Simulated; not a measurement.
# InCs2Br6Os, PBE: a self-consistent calculation at fixed positions

Program: an electronic-structure code (development build), plane waves with its own PAW datasets. The cell is a known structure type with other elements put in, at an estimated volume. It was generated, and needn't be a real material.

## Input

Lengths are in Å, energies in eV and positions fractional. Keys for the starting density, mixing and convergence are left out.

```yaml
crystal:
  lattice:
    - [0.0, 5.389962, 5.389962]
    - [5.389962, 0.0, 5.389962]
    - [5.389962, 5.389962, 0.0]
  atoms:
    - { symbol: In, position: [0.5, 0.5, 0.5] }
    - { symbol: Cs, position: [0.25, 0.25, 0.25] }
    - { symbol: Cs, position: [0.75, 0.75, 0.75] }
    - { symbol: Br, position: [0.73859, 0.26141, 0.26141] }
    - { symbol: Br, position: [0.26141, 0.73859, 0.26141] }
    - { symbol: Br, position: [0.26141, 0.73859, 0.73859] }
    - { symbol: Br, position: [0.73859, 0.26141, 0.73859] }
    - { symbol: Br, position: [0.26141, 0.26141, 0.73859] }
    - { symbol: Br, position: [0.73859, 0.73859, 0.26141] }
    - { symbol: Os, position: [0.0, 0.0, 0.0] }
kpoints:
  mp_grid: { grid: [3, 3, 3], shift: [0.0, 0.0, 0.0] }
magnetization:
  spin_polarized: false
scf:
  occupations: { method: fermi_dirac }
  lower_state_search: "off"
hamiltonian:
  pseudopotentials: { kind: paw }
  xc: pbe
basis:
  ecutwfc: 420
```

## Result

- Free energy: -45028.7219 eV per cell, -4502.8722 eV per atom (its zero depends on the PAW datasets)
- Energy extrapolated to zero smearing: -45028.6400 eV per cell
- Valence electrons: 89
- k-points at the start of the run: 4
- Spin: not polarised

Electrons near each atom are the smooth valence density's integral over a sphere (radii in Å: In 1.40, Cs 1.40, Br 1.40, Os 1.40). The spheres may overlap, only waves up to 11 Å⁻¹ are summed, and the values aren't ionic charges.

| Atom | Electrons |
|---|---|
| In 1 | 11.64 |
| Cs 2 | 6.69 |
| Cs 3 | 6.69 |
| Br 4 | 6.13 |
| Br 5 | 6.13 |
| Br 6 | 6.13 |
| Br 7 | 6.13 |
| Br 8 | 6.13 |
| Br 9 | 6.13 |
| Os 10 | 14.34 |

Long-wave Fourier components of the smooth valence density, as its integral over the cell times exp(-iG·r), in electrons:

| h k l | d, Å | Re | Im |
|---|---|---|---|
| 0 0 1 | 6.224 | 0.32 | 0.00 |
| 0 1 0 | 6.224 | 0.32 | 0.00 |
| 1 0 0 | 6.224 | 0.32 | 0.00 |
| 1 1 1 | 6.224 | 0.32 | 0.00 |
| 0 1 1 | 5.390 | 22.3 | 0.00 |
| 1 0 1 | 5.390 | 22.3 | 0.00 |
| 1 1 0 | 5.390 | 22.3 | 0.00 |
| 0 1 -1 | 3.811 | 20.7 | 0.00 |
| 1 0 -1 | 3.811 | 20.7 | 0.00 |
| 1 1 2 | 3.811 | 20.7 | 0.00 |
| 1 2 1 | 3.811 | 20.7 | 0.00 |
| 1 -1 0 | 3.811 | 20.7 | 0.00 |
| 2 1 1 | 3.811 | 20.7 | 0.00 |
| 1 1 -1 | 3.250 | 2.27 | 0.00 |

This state isn't known to be the ground state.
